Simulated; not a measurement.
# Cs2Co2O6, r2SCAN: a self-consistent calculation at fixed positions

Program: an electronic-structure code (development build), plane waves with its own PAW datasets. The cell is a known structure type with other elements put in, at an estimated volume. It was generated, and needn't be a real material.

## Input

Lengths are in Å, energies in eV and positions fractional. Keys for the starting density, mixing and convergence are left out.

```yaml
crystal:
  lattice:
    - [4.11053087, 4.11053087, 0.0]
    - [4.11053087, -4.11053087, 0.0]
    - [0.0, 0.0, 5.05378189]
  atoms:
    - { symbol: Cs, position: [0.0, 0.0, 0.0] }
    - { symbol: Cs, position: [0.5, 0.5, 0.0] }
    - { symbol: Co, position: [0.0, 0.5, 0.5668] }
    - { symbol: Co, position: [0.5, 0.0, 0.5668] }
    - { symbol: O, position: [0.0, 0.5, 0.2102] }
    - { symbol: O, position: [0.5, 0.0, 0.2102] }
    - { symbol: O, position: [0.25, 0.25, 0.6889] }
    - { symbol: O, position: [0.75, 0.75, 0.6889] }
    - { symbol: O, position: [0.25, 0.75, 0.6889] }
    - { symbol: O, position: [0.75, 0.25, 0.6889] }
kpoints:
  mp_grid: { grid: [3, 3, 4], shift: [0.0, 0.0, 0.5] }
magnetization:
  spin_polarized: true
scf:
  occupations: { method: fermi_dirac }
hamiltonian:
  pseudopotentials: { kind: paw }
  xc: r2scan
basis:
  ecutwfc: 500
```

## Result

- Free energy: -25036.7106 eV per cell, -2503.6711 eV per atom (its zero depends on the PAW datasets)
- Energy extrapolated to zero smearing: -25036.7011 eV per cell
- Valence electrons: 88
- k-points at the start of the run: 6
- Spin: collinear
- Total spin moment of the cell: about 12.0 μB

Electrons near each atom are the smooth valence density's integral over a sphere (radii in Å: Cs 1.40, Co 1.39, O 0.95). The spheres may overlap, only waves up to 11 Å⁻¹ are summed, and the values aren't ionic charges. The spin moments are the program's own, from other spheres that don't overlap.

| Atom | Electrons | Spin moment, μB |
|---|---|---|
| Cs 1 | 6.76 | 0.12 |
| Cs 2 | 6.76 | 0.12 |
| Co 3 | 16.48 | 2.77 |
| Co 4 | 16.48 | 2.77 |
| O 5 | 5.48 | 0.81 |
| O 6 | 5.48 | 0.81 |
| O 7 | 5.45 | 0.92 |
| O 8 | 5.45 | 0.92 |
| O 9 | 5.45 | 0.92 |
| O 10 | 5.45 | 0.92 |

Long-wave Fourier components of the smooth valence density, as its integral over the cell times exp(-iG·r), in electrons:

| h k l | d, Å | Re | Im |
|---|---|---|---|
| 0 0 1 | 5.054 | -20.6 | 21.4 |
| 1 1 0 | 4.111 | -28.6 | 0.00 |
| 1 -1 0 | 4.111 | -28.6 | 0.00 |
| 1 1 1 | 3.189 | 27.7 | -1.40 |
| 1 1 -1 | 3.189 | 27.7 | 1.40 |
| 1 -1 1 | 3.189 | 27.7 | -1.40 |
| 1 -1 -1 | 3.189 | 27.7 | 1.40 |
| 0 2 0 | 2.907 | 21.0 | 0.00 |
| 2 0 0 | 2.907 | 21.0 | 0.00 |
| 0 0 2 | 2.527 | 1.22 | -30.9 |
| 0 2 1 | 2.520 | -9.06 | -12.8 |
| 0 2 -1 | 2.520 | -9.06 | 12.8 |
| 2 0 1 | 2.520 | -9.06 | -12.8 |
| 2 0 -1 | 2.520 | -9.06 | 12.8 |

This state isn't known to be the ground state.
